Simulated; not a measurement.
# SmO2, a composed functional: a self-consistent calculation at fixed positions

Program: an electronic-structure code (development build), plane waves with its own PAW datasets. The system is an isolated atom, molecule or cluster in a periodic box.

## Input

Lengths are in Å, energies in eV and positions fractional. Keys for the starting density, mixing and convergence are left out.

```yaml
crystal:
  lattice:
    - [15.385623, 0.0, 0.0]
    - [0.0, 15.385623, 0.0]
    - [0.0, 0.0, 15.385623]
  atoms:
    - { symbol: Sm, position: [0.5, 0.5, 0.5], spin: 5 }
    - { symbol: O, position: [0.5, 0.5, 0.648472007] }
    - { symbol: O, position: [0.5, 0.5, 0.351527993] }
kpoints:
  mp_grid: { grid: [1, 1, 1], shift: [0.0, 0.0, 0.0] }
magnetization:
  spin_polarized: true
scf:
  occupations: { method: fermi_dirac }
hamiltonian:
  pseudopotentials: { kind: paw }
  xc: { exchange: { b88: 0.13, slater: 0.87 }, correlation: lda }
basis:
  ecutwfc: 420
```

## Result

- Free energy: -9197.8065 eV per cell, -3065.9355 eV per atom (its zero depends on the PAW datasets)
- Energy extrapolated to zero smearing: -9197.7005 eV per cell
- Valence electrons: 28
- k-points at the start of the run: 1
- Spin: collinear
- Total spin moment of the cell: about 4.0 μB

Electrons near each atom are the smooth valence density's integral over a sphere (radii in Å: Sm 1.40, O 0.95). The spheres may overlap, only waves up to 11 Å⁻¹ are summed, and the values aren't ionic charges. The spin moments are the program's own, from other spheres that don't overlap.

| Atom | Electrons | Spin moment, μB |
|---|---|---|
| Sm 1 | 13.75 | 5.29 |
| O 2 | 5.34 | -0.76 |
| O 3 | 5.34 | -0.76 |

Long-wave Fourier components of the smooth valence density, as its integral over the cell times exp(-iG·r), in electrons:

| h k l | d, Å | Re | Im |
|---|---|---|---|
| 0 0 1 | 15.386 | -22.2 | 0.00 |
| 0 1 0 | 15.386 | -27.5 | 0.00 |
| 1 0 0 | 15.386 | -27.5 | 0.00 |
| 0 1 1 | 10.879 | 21.7 | 0.00 |
| 0 1 -1 | 10.879 | 21.7 | 0.00 |
| 1 0 1 | 10.879 | 21.7 | 0.00 |
| 1 0 -1 | 10.879 | 21.7 | 0.00 |
| 1 1 0 | 10.879 | 27.0 | 0.00 |
| 1 -1 0 | 10.879 | 27.0 | 0.00 |
| 1 1 1 | 8.883 | -21.3 | 0.00 |
| 1 1 -1 | 8.883 | -21.3 | 0.00 |
| 1 -1 1 | 8.883 | -21.3 | 0.00 |
| 1 -1 -1 | 8.883 | -21.3 | 0.00 |
| 0 0 2 | 7.693 | 9.79 | 0.00 |

This state isn't known to be the ground state.
